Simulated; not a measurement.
# SbO8P2I, PBE: a self-consistent calculation at fixed positions

Program: an electronic-structure code (development build), plane waves with its own PAW datasets. The cell is a crystal's, with a point defect. It was generated, and needn't be a real material.

## Input

Lengths are in Å, energies in eV and positions fractional. Keys for the starting density, mixing and convergence are left out.

```yaml
crystal:
  lattice:
    - [4.710191, 0.013333, 0.022085]
    - [-2.343549, 4.073063, -0.019878]
    - [0.042233, -0.01951, 9.114263]
  atoms:
    - { symbol: Sb, position: [0.006663, 0.997007, 0.498633] }
    - { symbol: O, position: [0.331637, 0.666828, 0.692615] }
    - { symbol: P, position: [0.673042, 0.349287, 0.307127] }
    - { symbol: O, position: [0.339232, 0.674617, 0.849801] }
    - { symbol: O, position: [0.663525, 0.326924, 0.15389] }
    - { symbol: O, position: [0.351247, 0.049924, 0.371794] }
    - { symbol: O, position: [0.927242, 0.28469, 0.378109] }
    - { symbol: O, position: [0.688555, 0.635633, 0.372131] }
    - { symbol: O, position: [0.653344, 0.946096, 0.623966] }
    - { symbol: P, position: [0.04371, 0.69973, 0.628023] }
    - { symbol: O, position: [0.300146, 0.352758, 0.631618] }
    - { symbol: I, position: [0.998899, 0.002826, 0.995522] }
kpoints:
  mp_grid: { grid: [5, 5, 2], shift: [0.5, 0.5, 0.0] }
magnetization:
  spin_polarized: false
scf:
  occupations: { method: fermi_dirac }
  lower_state_search: "off"
hamiltonian:
  pseudopotentials: { kind: paw }
  xc: pbe
basis:
  ecutwfc: 420
```

## Result

- Free energy: -20024.1585 eV per cell, -1668.6799 eV per atom (its zero depends on the PAW datasets)
- Energy extrapolated to zero smearing: -20024.0350 eV per cell
- Valence electrons: 90
- k-points at the start of the run: 26
- Spin: not polarised

Electrons near each atom are the smooth valence density's integral over a sphere (radii in Å: Sb 1.40, O 0.95, P 1.39, I 1.40). The spheres may overlap, only waves up to 11 Å⁻¹ are summed, and the values aren't ionic charges.

| Atom | Electrons |
|---|---|
| Sb 1 | 14.67 |
| O 2 | 6.01 |
| P 3 | 11.03 |
| O 4 | 5.50 |
| O 5 | 5.96 |
| O 6 | 5.98 |
| O 7 | 6.01 |
| O 8 | 6.09 |
| O 9 | 5.69 |
| P 10 | 6.31 |
| O 11 | 5.69 |
| I 12 | 14.79 |

Long-wave Fourier components of the smooth valence density, as its integral over the cell times exp(-iG·r), in electrons:

| h k l | d, Å | Re | Im |
|---|---|---|---|
| 0 0 1 | 9.114 | -18.1 | 0.55 |
| 0 0 2 | 4.557 | 14.2 | 1.86 |
| 1 0 0 | 4.089 | 12.1 | -0.44 |
| 0 1 0 | 4.080 | 15.9 | -0.63 |
| 1 -1 0 | 4.069 | 16.2 | 2.79 |
| 1 0 1 | 3.739 | 16.7 | -1.64 |
| 1 -1 1 | 3.730 | -18.5 | -0.40 |
| 0 1 -1 | 3.730 | 13.5 | 0.81 |
| 1 0 -1 | 3.723 | -14.1 | 1.64 |
| 0 1 1 | 3.718 | -14.9 | 0.42 |
| 1 -1 -1 | 3.701 | 16.0 | -1.77 |
| 1 0 2 | 3.053 | 23.3 | 4.77 |
| 1 -1 2 | 3.051 | 24.4 | -1.69 |
| 0 1 -2 | 3.046 | 24.9 | -2.14 |

This state isn't known to be the ground state.
